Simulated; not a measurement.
# ZrSn2, PBE: a self-consistent calculation at fixed positions

Program: an electronic-structure code (development build), plane waves with its own PAW datasets. The system is an isolated atom, molecule or cluster in a periodic box.

## Input

Lengths are in Å, energies in eV and positions fractional. Keys for the starting density, mixing and convergence are left out.

```yaml
crystal:
  lattice:
    - [10.225089, 0.0, 0.0]
    - [0.0, 9.286226, 0.0]
    - [0.0, 0.0, 9.77282]
  atoms:
    - { symbol: Zr, position: [0.636419234, 0.400339782, 0.408072111] }
    - { symbol: Sn, position: [0.363580766, 0.433735316, 0.380406643] }
    - { symbol: Sn, position: [0.585251449, 0.599660218, 0.619593357] }
kpoints:
  mp_grid: { grid: [1, 1, 1], shift: [0.0, 0.0, 0.0] }
magnetization:
  spin_polarized: false
scf:
  occupations: { method: fermi_dirac }
  lower_state_search: "off"
hamiltonian:
  pseudopotentials: { kind: paw }
  xc: pbe
basis:
  ecutwfc: 420
```

## Result

- Free energy: -16225.5132 eV per cell, -5408.5044 eV per atom (its zero depends on the PAW datasets)
- Energy extrapolated to zero smearing: -16225.3759 eV per cell
- Valence electrons: 40
- k-points at the start of the run: 1
- Spin: not polarised

Electrons near each atom are the smooth valence density's integral over a sphere (radii in Å: Zr 1.40, Sn 1.40). The spheres may overlap, only waves up to 11 Å⁻¹ are summed, and the values aren't ionic charges.

| Atom | Electrons |
|---|---|
| Zr 1 | 9.93 |
| Sn 2 | 12.09 |
| Sn 3 | 12.09 |

Long-wave Fourier components of the smooth valence density, as its integral over the cell times exp(-iG·r), in electrons:

| h k l | d, Å | Re | Im |
|---|---|---|---|
| 1 0 0 | 10.225 | -27.4 | 4.89 |
| 0 0 1 | 9.773 | -28.5 | -5.86 |
| 0 1 0 | 9.286 | -31.4 | -3.85 |
| 1 0 1 | 7.065 | 12.8 | -2.23 |
| 1 0 -1 | 7.065 | 26.2 | -6.07 |
| 1 1 0 | 6.874 | 18.4 | -1.79 |
| 1 -1 0 | 6.874 | 24.7 | -3.62 |
| 0 1 1 | 6.732 | 11.0 | 8.46 |
| 0 1 -1 | 6.732 | 34.0 | -2.04 |
| 1 1 1 | 5.623 | 0.26 | -2.61 |
| 1 1 -1 | 5.623 | -27.5 | 5.66 |
| 1 -1 1 | 5.623 | -19.5 | 3.69 |
| 1 -1 -1 | 5.623 | -14.9 | 3.30 |
| 2 0 0 | 5.112 | 2.91 | -7.65 |

This state isn't known to be the ground state.
